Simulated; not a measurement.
# Rh4Mg4Sm4, PBE: a self-consistent calculation at fixed positions

Program: an electronic-structure code (development build), plane waves with its own PAW datasets. The cell is a known structure type with other elements put in, then strained and with its atoms displaced. It was generated, and needn't be a real material.

## Input

Lengths are in Å, energies in eV and positions fractional. Keys for the starting density, mixing and convergence are left out.

```yaml
crystal:
  lattice:
    - [7.206503, 0.232754, -0.072814]
    - [0.134172, 4.145141, -0.060502]
    - [-0.087732, -0.12646, 8.47246]
  atoms:
    - { symbol: Rh, position: [0.239696, 0.211215, 0.384273] }
    - { symbol: Rh, position: [0.258583, 0.707059, 0.856701] }
    - { symbol: Rh, position: [0.756115, 0.243388, 0.139641] }
    - { symbol: Rh, position: [0.787903, 0.751935, 0.652267] }
    - { symbol: Mg, position: [0.133546, 0.224938, 0.05453] }
    - { symbol: Mg, position: [0.322483, 0.768322, 0.523026] }
    - { symbol: Mg, position: [0.620958, 0.199354, 0.463103] }
    - { symbol: Mg, position: [0.87631, 0.741768, 0.923939] }
    - { symbol: Sm, position: [0.069121, 0.23023, 0.720055] }
    - { symbol: Sm, position: [0.454249, 0.809137, 0.143276] }
    - { symbol: Sm, position: [0.548745, 0.230505, 0.816413] }
    - { symbol: Sm, position: [0.942488, 0.78288, 0.297513] }
kpoints:
  mp_grid: { grid: [3, 4, 2], shift: [0.5, 0.0, 0.5] }
magnetization:
  spin_polarized: false
scf:
  occupations: { method: fermi_dirac }
  lower_state_search: "off"
hamiltonian:
  pseudopotentials: { kind: paw }
  xc: pbe
basis:
  ecutwfc: 420
```

## Result

- Free energy: -66271.4757 eV per cell, -5522.6230 eV per atom (its zero depends on the PAW datasets)
- Energy extrapolated to zero smearing: -66269.9389 eV per cell
- Valence electrons: 172
- k-points at the start of the run: 12
- Spin: not polarised

Electrons near each atom are the smooth valence density's integral over a sphere (radii in Å: Rh 1.40, Mg 1.40, Sm 1.40). The spheres may overlap, only waves up to 11 Å⁻¹ are summed, and the values aren't ionic charges.

| Atom | Electrons |
|---|---|
| Rh 1 | 16.32 |
| Rh 2 | 16.40 |
| Rh 3 | 16.29 |
| Rh 4 | 16.27 |
| Mg 5 | 9.18 |
| Mg 6 | 9.36 |
| Mg 7 | 9.03 |
| Mg 8 | 9.32 |
| Sm 9 | 13.91 |
| Sm 10 | 13.78 |
| Sm 11 | 13.79 |
| Sm 12 | 13.82 |

Long-wave Fourier components of the smooth valence density, as its integral over the cell times exp(-iG·r), in electrons:

| h k l | d, Å | Re | Im |
|---|---|---|---|
| 0 0 1 | 8.469 | 5.68 | 5.36 |
| 1 0 0 | 7.194 | 5.50 | -3.43 |
| 1 0 -1 | 5.535 | -2.33 | 1.86 |
| 1 0 1 | 5.432 | 1.97 | 4.64 |
| 0 0 2 | 4.234 | -12.5 | 3.00 |
| 0 1 0 | 4.137 | 13.9 | -0.49 |
| 0 1 -1 | 3.760 | 4.96 | 9.96 |
| 1 1 0 | 3.690 | -3.82 | 4.27 |
| 1 0 -2 | 3.680 | -36.6 | -9.62 |
| 0 1 1 | 3.676 | -14.2 | -7.11 |
| 1 0 2 | 3.619 | 16.9 | -7.68 |
| 2 0 0 | 3.597 | -21.7 | 3.46 |
| 1 -1 0 | 3.491 | -1.84 | -3.81 |
| 1 1 -1 | 3.428 | 19.3 | -2.21 |

This state isn't known to be the ground state.
